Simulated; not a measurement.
# Ni2Cs2Br6, PBE: a self-consistent calculation at fixed positions

Program: an electronic-structure code (development build), plane waves with its own PAW datasets. The cell is a known structure type with other elements put in, then strained and with its atoms displaced. It was generated, and needn't be a real material.

## Input

Lengths are in Å, energies in eV and positions fractional. Keys for the starting density, mixing and convergence are left out.

```yaml
crystal:
  lattice:
    - [3.645327, 6.558866, 0.180973]
    - [-3.609791, 6.538349, 0.2141]
    - [-0.028296, 0.194829, 6.508645]
  atoms:
    - { symbol: Ni, position: [0.9994, 0.992119, 0.009215] }
    - { symbol: Ni, position: [0.987982, 0.998678, 0.504341] }
    - { symbol: Cs, position: [0.334975, 0.33193, 0.752984] }
    - { symbol: Cs, position: [0.66313, 0.671763, 0.25368] }
    - { symbol: Br, position: [0.153769, 0.701176, 0.256247] }
    - { symbol: Br, position: [0.307474, 0.845657, 0.740526] }
    - { symbol: Br, position: [0.145987, 0.15734, 0.23951] }
    - { symbol: Br, position: [0.841194, 0.313982, 0.7464] }
    - { symbol: Br, position: [0.67592, 0.157985, 0.258851] }
    - { symbol: Br, position: [0.844135, 0.848273, 0.752296] }
kpoints:
  mp_grid: { grid: [3, 3, 3], shift: [0.5, 0.5, 0.5] }
magnetization:
  spin_polarized: false
scf:
  occupations: { method: fermi_dirac }
  lower_state_search: "off"
hamiltonian:
  pseudopotentials: { kind: paw }
  xc: pbe
basis:
  ecutwfc: 420
```

## Result

- Free energy: -39728.7066 eV per cell, -3972.8707 eV per atom (its zero depends on the PAW datasets)
- Energy extrapolated to zero smearing: -39728.4939 eV per cell
- Valence electrons: 96
- k-points at the start of the run: 14
- Spin: not polarised

Electrons near each atom are the smooth valence density's integral over a sphere (radii in Å: Ni 1.38, Cs 1.40, Br 1.40). The spheres may overlap, only waves up to 11 Å⁻¹ are summed, and the values aren't ionic charges.

| Atom | Electrons |
|---|---|
| Ni 1 | 17.29 |
| Ni 2 | 17.32 |
| Cs 3 | 6.68 |
| Cs 4 | 6.67 |
| Br 5 | 6.12 |
| Br 6 | 6.08 |
| Br 7 | 6.08 |
| Br 8 | 6.07 |
| Br 9 | 6.08 |
| Br 10 | 6.10 |

Long-wave Fourier components of the smooth valence density, as the integral over the cell of the density times exp(-iG·r), in electrons:

| h k l | d, Å | Re | Im |
|---|---|---|---|
| 1 1 0 | 6.540 | 35.7 | 2.28 |
| 0 0 1 | 6.500 | -0.62 | -0.48 |
| 1 0 0 | 6.360 | 34.9 | 1.36 |
| 0 1 0 | 6.328 | 35.8 | 1.01 |
| 1 1 1 | 4.755 | -3.12 | -1.03 |
| 0 1 1 | 4.620 | 2.50 | -0.67 |
| 1 0 1 | 4.595 | 2.51 | -1.76 |
| 1 0 -1 | 4.498 | -1.79 | -1.09 |
| 1 1 -1 | 4.478 | 1.80 | -0.12 |
| 0 1 -1 | 4.452 | -2.45 | 0.94 |
| 2 1 0 | 3.747 | 30.2 | 2.00 |
| 1 2 0 | 3.727 | 30.4 | 3.62 |
| 1 -1 0 | 3.627 | 29.9 | -0.14 |
| 1 2 1 | 3.314 | -0.35 | -0.51 |

This state isn't known to be the ground state. Spin polarisation was switched off, and a magnetic state may lie much lower.
